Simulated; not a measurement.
# Ge2Zn2Na2, a composed functional: a self-consistent calculation at fixed positions

Program: an electronic-structure code (development build), plane waves with its own PAW datasets. The cell is a known structure type with other elements put in, at an estimated volume. It was generated, and needn't be a real material.

## Input

Lengths are in Å, energies in eV and positions fractional. Keys for the starting density, mixing and convergence are left out.

```yaml
crystal:
  lattice:
    - [4.158554, 0.0, 0.0]
    - [0.0, 4.158554, 0.0]
    - [0.0, 0.0, 6.997167]
  atoms:
    - { symbol: Ge, position: [0.0, 0.5, 0.213] }
    - { symbol: Ge, position: [0.5, 0.0, 0.787] }
    - { symbol: Zn, position: [0.0, 0.0, 0.0] }
    - { symbol: Zn, position: [0.5, 0.5, 0.0] }
    - { symbol: Na, position: [0.0, 0.5, 0.64] }
    - { symbol: Na, position: [0.5, 0.0, 0.36] }
kpoints:
  mp_grid: { grid: [4, 4, 3], shift: [0.0, 0.0, 0.5] }
magnetization:
  spin_polarized: false
scf:
  occupations: { method: fermi_dirac }
  lower_state_search: "off"
hamiltonian:
  pseudopotentials: { kind: paw }
  xc:
    exchange: { pbe: { weight: 1.0, kappa: 0.679, mu: 0.2252 } }
    correlation: lda
basis:
  ecutwfc: 420
```

## Result

- Free energy: -18364.3305 eV per cell, -3060.7217 eV per atom (its zero depends on the PAW datasets)
- Energy extrapolated to zero smearing: -18364.3033 eV per cell
- Valence electrons: 70
- k-points at the start of the run: 12
- Spin: not polarised

Electrons near each atom are the smooth valence density's integral over a sphere (radii in Å: Ge 1.40, Zn 1.40, Na 1.40). The spheres may overlap, only waves up to 11 Å⁻¹ are summed, and the values aren't ionic charges.

| Atom | Electrons |
|---|---|
| Ge 1 | 13.06 |
| Ge 2 | 13.06 |
| Zn 3 | 11.45 |
| Zn 4 | 11.45 |
| Na 5 | 8.34 |
| Na 6 | 8.34 |

Long-wave Fourier components of the smooth valence density, as its integral over the cell times exp(-iG·r), in electrons:

| h k l | d, Å | Re | Im |
|---|---|---|---|
| 0 0 1 | 6.997 | 17.5 | 0.00 |
| 0 1 1 | 3.575 | 0.00 | 9.85 |
| 0 1 -1 | 3.575 | 0.00 | -9.85 |
| 1 0 1 | 3.575 | 0.00 | -9.85 |
| 1 0 -1 | 3.575 | 0.00 | 9.85 |
| 0 0 2 | 3.499 | -3.34 | 0.00 |
| 1 1 0 | 2.941 | -15.7 | 0.00 |
| 1 -1 0 | 2.941 | -15.7 | 0.00 |
| 1 1 1 | 2.711 | 19.9 | 0.00 |
| 1 1 -1 | 2.711 | 19.9 | 0.00 |
| 1 -1 1 | 2.711 | 19.9 | 0.00 |
| 1 -1 -1 | 2.711 | 19.9 | 0.00 |
| 0 1 2 | 2.677 | 0.00 | 20.5 |
| 0 1 -2 | 2.677 | 0.00 | -20.5 |

This state isn't known to be the ground state.
